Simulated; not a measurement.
# Ni2Cl4, r2SCAN +U: a self-consistent calculation at fixed positions

Program: an electronic-structure code (development build), plane waves with its own PAW datasets. The cell is a known structure type with other elements put in, at an estimated volume. It was generated, and needn't be a real material.

## Input

Lengths are in Å, energies in eV and positions fractional. Keys for the starting density, mixing and convergence are left out.

```yaml
crystal:
  lattice:
    - [5.62942948, 0.0, 0.0]
    - [0.0, 5.62942948, 0.0]
    - [0.0, 0.0, 3.70051491]
  atoms:
    - { symbol: Ni, position: [0.0, 0.0, 0.0], spin: 2.0 }
    - { symbol: Ni, position: [0.5, 0.5, 0.5], spin: -2.0 }
    - { symbol: Cl, position: [0.304, 0.304, 0.0] }
    - { symbol: Cl, position: [0.696, 0.696, 0.0] }
    - { symbol: Cl, position: [0.804, 0.196, 0.5] }
    - { symbol: Cl, position: [0.196, 0.804, 0.5] }
kpoints:
  mp_grid: { grid: [3, 3, 5], shift: [0.0, 0.0, 0.5] }
magnetization:
  spin_polarized: true
scf:
  occupations: { method: gaussian, width: 0.0444 }
hamiltonian:
  pseudopotentials: { kind: paw }
  xc: r2scan
  hubbard:
    projectors: all-electron-ortho-atomic
    sites: [{ species: Ni, l: d, u_eff: 6.49 }]
basis:
  ecutwfc: 500
```

## Result

- Free energy: -16028.7458 eV per cell, -2671.4576 eV per atom (its zero depends on the PAW datasets)
- Energy extrapolated to zero smearing: -16028.7458 eV per cell
- Valence electrons: 64
- k-points at the start of the run: 12
- Spin: collinear
- Total spin moment of the cell: about 0.0 μB

Electrons near each atom are the smooth valence density's integral over a sphere (radii in Å: Ni 1.38, Cl 1.28). The spheres may overlap, only waves up to 11 Å⁻¹ are summed, and the values aren't ionic charges. The spin moments are the program's own, from other spheres that don't overlap.

| Atom | Electrons | Spin moment, μB |
|---|---|---|
| Ni 1 | 17.07 | 1.79 |
| Ni 2 | 17.07 | -1.79 |
| Cl 3 | 6.32 | -0.02 |
| Cl 4 | 6.32 | -0.02 |
| Cl 5 | 6.32 | 0.02 |
| Cl 6 | 6.32 | 0.02 |

Long-wave Fourier components of the smooth valence density, as its integral over the cell times exp(-iG·r), in electrons:

| h k l | d, Å | Re | Im |
|---|---|---|---|
| 1 1 0 | 3.981 | 31.7 | 0.00 |
| 1 -1 0 | 3.981 | 31.7 | 0.00 |
| 0 1 1 | 3.092 | 22.2 | 0.00 |
| 0 1 -1 | 3.092 | 22.2 | 0.00 |
| 1 0 1 | 3.092 | 22.2 | 0.00 |
| 1 0 -1 | 3.092 | 22.2 | 0.00 |
| 0 2 0 | 2.815 | 16.1 | 0.00 |
| 2 0 0 | 2.815 | 16.1 | 0.00 |
| 1 1 1 | 2.710 | -10.7 | 0.00 |
| 1 1 -1 | 2.710 | -10.7 | 0.00 |
| 1 -1 1 | 2.710 | 10.7 | 0.00 |
| 1 -1 -1 | 2.710 | 10.7 | 0.00 |
| 1 2 0 | 2.518 | 6.20 | 0.00 |
| 1 -2 0 | 2.518 | -6.20 | 0.00 |

This state isn't known to be the ground state.
